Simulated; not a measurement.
# Pr2O6Fe2, PBE +U: a self-consistent calculation at fixed positions

Program: an electronic-structure code (development build), plane waves with its own PAW datasets. The cell is a known structure type with other elements put in, at an estimated volume. It was generated, and needn't be a real material.

## Input

Lengths are in Å, energies in eV and positions fractional. Keys for the starting density, mixing and convergence are left out.

```yaml
crystal:
  lattice:
    - [2.65597, 1.533428, 4.317867]
    - [-2.65597, 1.533428, 4.317867]
    - [0.0, -3.066845, 4.317867]
  atoms:
    - { symbol: Pr, position: [0.25, 0.25, 0.25] }
    - { symbol: Pr, position: [0.75, 0.75, 0.75] }
    - { symbol: O, position: [0.7887, 0.7113, 0.25] }
    - { symbol: O, position: [0.25, 0.7887, 0.7113] }
    - { symbol: O, position: [0.7113, 0.25, 0.7887] }
    - { symbol: O, position: [0.2113, 0.2887, 0.75] }
    - { symbol: O, position: [0.75, 0.2113, 0.2887] }
    - { symbol: O, position: [0.2887, 0.75, 0.2113] }
    - { symbol: Fe, position: [0.0, 0.0, 0.0] }
    - { symbol: Fe, position: [0.5, 0.5, 0.5] }
kpoints:
  mp_grid: { grid: [4, 4, 4], shift: [0.5, 0.5, 0.5] }
magnetization:
  spin_polarized: false
scf:
  occupations: { method: fermi_dirac }
hamiltonian:
  pseudopotentials: { kind: paw }
  xc: pbe
  hubbard:
    projectors: all-electron-ortho-atomic
    sites:
      - { species: Fe, l: d, u_eff: 5.85 }
      - { species: Pr, l: f, u_eff: 4.32 }
basis:
  ecutwfc: 420
```

## Result

- Free energy: -26228.8610 eV per cell, -2622.8861 eV per atom (its zero depends on the PAW datasets)
- Energy extrapolated to zero smearing: -26228.7574 eV per cell
- Valence electrons: 94
- k-points at the start of the run: 10
- Spin: not polarised

Electrons near each atom are the smooth valence density's integral over a sphere (radii in Å: Pr 1.40, O 0.95, Fe 1.40). The spheres may overlap, only waves up to 11 Å⁻¹ are summed, and the values aren't ionic charges.

| Atom | Electrons |
|---|---|
| Pr 1 | 10.34 |
| Pr 2 | 10.34 |
| O 3 | 5.77 |
| O 4 | 5.77 |
| O 5 | 5.77 |
| O 6 | 5.77 |
| O 7 | 5.77 |
| O 8 | 5.77 |
| Fe 9 | 17.34 |
| Fe 10 | 17.34 |

Eigenvalues of the Hubbard occupation matrices (for one spin):

- Pr 1 4f: 0.01 0.01 0.01 0.03 0.03 0.03 0.96
- Pr 2 4f: 0.01 0.01 0.01 0.03 0.03 0.03 0.96
- Fe 9 3d: 0.26 0.26 0.72 0.98 0.98
- Fe 10 3d: 0.26 0.26 0.72 0.98 0.98

Long-wave Fourier components of the smooth valence density, as the integral over the cell of the density times exp(-iG·r), in electrons:

| h k l | d, Å | Re | Im |
|---|---|---|---|
| 0 1 1 | 3.751 | 20.2 | 0.00 |
| 1 0 1 | 3.751 | 20.2 | 0.00 |
| 1 1 0 | 3.751 | 20.2 | 0.00 |
| 0 1 -1 | 2.656 | 21.5 | 0.00 |
| 1 0 -1 | 2.656 | 21.5 | 0.00 |
| 1 -1 0 | 2.656 | 21.5 | 0.00 |
| 1 1 2 | 2.648 | 22.5 | 0.00 |
| 1 2 1 | 2.648 | 22.5 | 0.00 |
| 2 1 1 | 2.648 | 22.5 | 0.00 |
| 0 1 2 | 2.262 | 6.78 | 0.00 |
| 1 0 2 | 2.262 | -6.78 | 0.00 |
| 0 2 1 | 2.262 | -6.78 | 0.00 |
| 2 0 1 | 2.262 | 6.78 | 0.00 |
| 1 2 0 | 2.262 | 6.78 | 0.00 |

This state isn't known to be the ground state. Spin polarisation was switched off, and a magnetic state may lie much lower.
